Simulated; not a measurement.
# AgNMn3, a composed functional: a self-consistent calculation at fixed positions

Program: an electronic-structure code (development build), plane waves with its own PAW datasets. The cell is strained, with displaced atoms. It was generated, and needn't be a real material.

## Input

Lengths are in Å, energies in eV and positions fractional. Keys for the starting density, mixing and convergence are left out.

```yaml
crystal:
  lattice:
    - [3.969922, 0.057659, 0.044877]
    - [0.057659, 3.985977, -0.050495]
    - [0.044877, -0.050495, 4.062303]
  atoms:
    - { symbol: Ag, position: [0.003892, 0.033251, 0.984902] }
    - { symbol: "N", position: [0.464952, 0.451681, 0.456689] }
    - { symbol: Mn, position: [0.99795, 0.470105, 0.502707] }
    - { symbol: Mn, position: [0.499334, 0.975781, 0.504416] }
    - { symbol: Mn, position: [0.522168, 0.500593, 0.050602] }
kpoints:
  mp_grid: { grid: [5, 5, 5], shift: [0.5, 0.5, 0.5] }
magnetization:
  spin_polarized: false
scf:
  occupations: { method: fermi_dirac }
  lower_state_search: "off"
hamiltonian:
  pseudopotentials: { kind: paw }
  xc: { exchange: { pbe: 0.53, rpbe: 0.47 }, correlation: pbe }
basis:
  ecutwfc: 420
```

## Result

- Free energy: -19680.0952 eV per cell, -3936.0190 eV per atom (its zero depends on the PAW datasets)
- Energy extrapolated to zero smearing: -19679.9467 eV per cell
- Valence electrons: 69
- k-points at the start of the run: 63
- Spin: not polarised

Electrons near each atom are the smooth valence density's integral over a sphere (radii in Å: Ag 1.40, N 1.02, Mn 1.40). The spheres may overlap, only waves up to 11 Å⁻¹ are summed, and the values aren't ionic charges.

| Atom | Electrons |
|---|---|
| Ag 1 | 18.21 |
| N 2 | 5.23 |
| Mn 3 | 14.82 |
| Mn 4 | 14.72 |
| Mn 5 | 15.15 |

Long-wave Fourier components of the smooth valence density, as its integral over the cell times exp(-iG·r), in electrons:

| h k l | d, Å | Re | Im |
|---|---|---|---|
| 0 0 1 | 4.061 | -1.54 | -2.93 |
| 0 1 0 | 3.984 | -1.07 | -4.64 |
| 1 0 0 | 3.968 | -0.79 | 0.55 |
| 0 1 -1 | 2.881 | 5.18 | -6.50 |
| 1 0 1 | 2.871 | 5.92 | 6.73 |
| 1 1 0 | 2.854 | 4.69 | -6.21 |
| 0 1 1 | 2.808 | 5.02 | 4.04 |
| 1 0 -1 | 2.806 | 5.22 | -3.38 |
| 1 -1 0 | 2.771 | 5.03 | 3.77 |
| 1 1 -1 | 2.337 | 32.4 | 1.06 |
| 1 1 1 | 2.333 | 32.9 | -4.47 |
| 1 -1 1 | 2.326 | 31.7 | -4.68 |
| 1 -1 -1 | 2.254 | 32.0 | 0.96 |
| 0 0 2 | 2.030 | 31.4 | -2.54 |

This state isn't known to be the ground state.
